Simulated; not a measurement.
# Ir4Tm2Ni4, PBE +U: a self-consistent calculation at fixed positions

Program: an electronic-structure code (development build), plane waves with its own PAW datasets. The cell is a known structure type with other elements put in, at an estimated volume. It was generated, and needn't be a real material.

## Input

Lengths are in Å, energies in eV and positions fractional. Keys for the starting density, mixing and convergence are left out.

```yaml
crystal:
  lattice:
    - [3.97441326, 0.0, 0.0]
    - [0.0, 3.97441326, 0.0]
    - [0.0, 0.0, 8.87286084]
  atoms:
    - { symbol: Ir, position: [0.0, 0.5, 0.6391], spin: 1.0 }
    - { symbol: Ir, position: [0.5, 0.0, 0.3609], spin: -1.0 }
    - { symbol: Tm, position: [0.0, 0.5, 0.2434], spin: 2.0 }
    - { symbol: Tm, position: [0.5, 0.0, 0.7566], spin: -2.0 }
    - { symbol: Ni, position: [0.0, 0.0, 0.5], spin: 2.0 }
    - { symbol: Ni, position: [0.5, 0.5, 0.5], spin: -2.0 }
    - { symbol: Ir, position: [0.0, 0.0, 0.0], spin: 1.0 }
    - { symbol: Ir, position: [0.5, 0.5, 0.0], spin: -1.0 }
    - { symbol: Ni, position: [0.0, 0.5, 0.894], spin: 2.0 }
    - { symbol: Ni, position: [0.5, 0.0, 0.106], spin: -2.0 }
kpoints:
  mp_grid: { grid: [5, 5, 2], shift: [0.0, 0.0, 0.5] }
magnetization:
  spin_polarized: true
scf:
  occupations: { method: methfessel_paxton, width: 0.1415 }
hamiltonian:
  pseudopotentials: { kind: paw }
  xc: pbe
  hubbard:
    projectors: all-electron-ortho-atomic
    sites:
      - { species: Ir, l: d, u_eff: 3.45 }
      - { species: Ni, l: d, u_eff: 1.54 }
      - { species: Tm, l: f, u_eff: 7.02 }
basis:
  ecutwfc: 420
```

## Result

- Free energy: -96904.3524 eV per cell, -9690.4352 eV per atom (its zero depends on the PAW datasets)
- Energy extrapolated to zero smearing: -96904.3551 eV per cell
- Valence electrons: 186
- k-points at the start of the run: 25 (the crystal's symmetry wasn't imposed)
- Spin: collinear
- Total spin moment of the cell: about 0.0 μB

Electrons near each atom are the smooth valence density's integral over a sphere (radii in Å: Ir 1.40, Tm 1.40, Ni 1.38). The spheres may overlap, only waves up to 11 Å⁻¹ are summed, and the values aren't ionic charges. The spin moments are the program's own, from other spheres that don't overlap.

| Atom | Electrons | Spin moment, μB |
|---|---|---|
| Ir 1 | 16.44 | 0.00 |
| Ir 2 | 16.43 | 0.00 |
| Tm 3 | 20.80 | 1.99 |
| Tm 4 | 20.80 | -2.00 |
| Ni 5 | 18.24 | 0.49 |
| Ni 6 | 18.24 | -0.49 |
| Ir 7 | 16.83 | -0.04 |
| Ir 8 | 16.83 | 0.04 |
| Ni 9 | 19.28 | -0.01 |
| Ni 10 | 19.28 | 0.01 |

Long-wave Fourier components of the smooth valence density, as its integral over the cell times exp(-iG·r), in electrons:

| h k l | d, Å | Re | Im |
|---|---|---|---|
| 0 0 1 | 8.873 | 5.76 | 0.00 |
| 0 0 2 | 4.436 | 23.2 | 0.00 |
| 0 1 1 | 3.627 | 0.00 | -1.83 |
| 0 1 -1 | 3.627 | 0.00 | 1.83 |
| 1 0 1 | 3.627 | 0.00 | 1.83 |
| 1 0 -1 | 3.627 | 0.00 | -1.83 |
| 0 1 2 | 2.960 | 0.00 | -4.22 |
| 0 1 -2 | 2.960 | 0.00 | 4.22 |
| 1 0 2 | 2.960 | 0.00 | 4.21 |
| 1 0 -2 | 2.960 | 0.00 | -4.22 |
| 0 0 3 | 2.958 | -5.17 | 0.00 |
| 1 1 0 | 2.810 | -29.7 | 0.00 |
| 1 -1 0 | 2.810 | -29.7 | 0.00 |
| 1 1 1 | 2.679 | -17.9 | 0.00 |

This state isn't known to be the ground state. An open f shell has many self-consistent states, and a run often ends in a higher one.
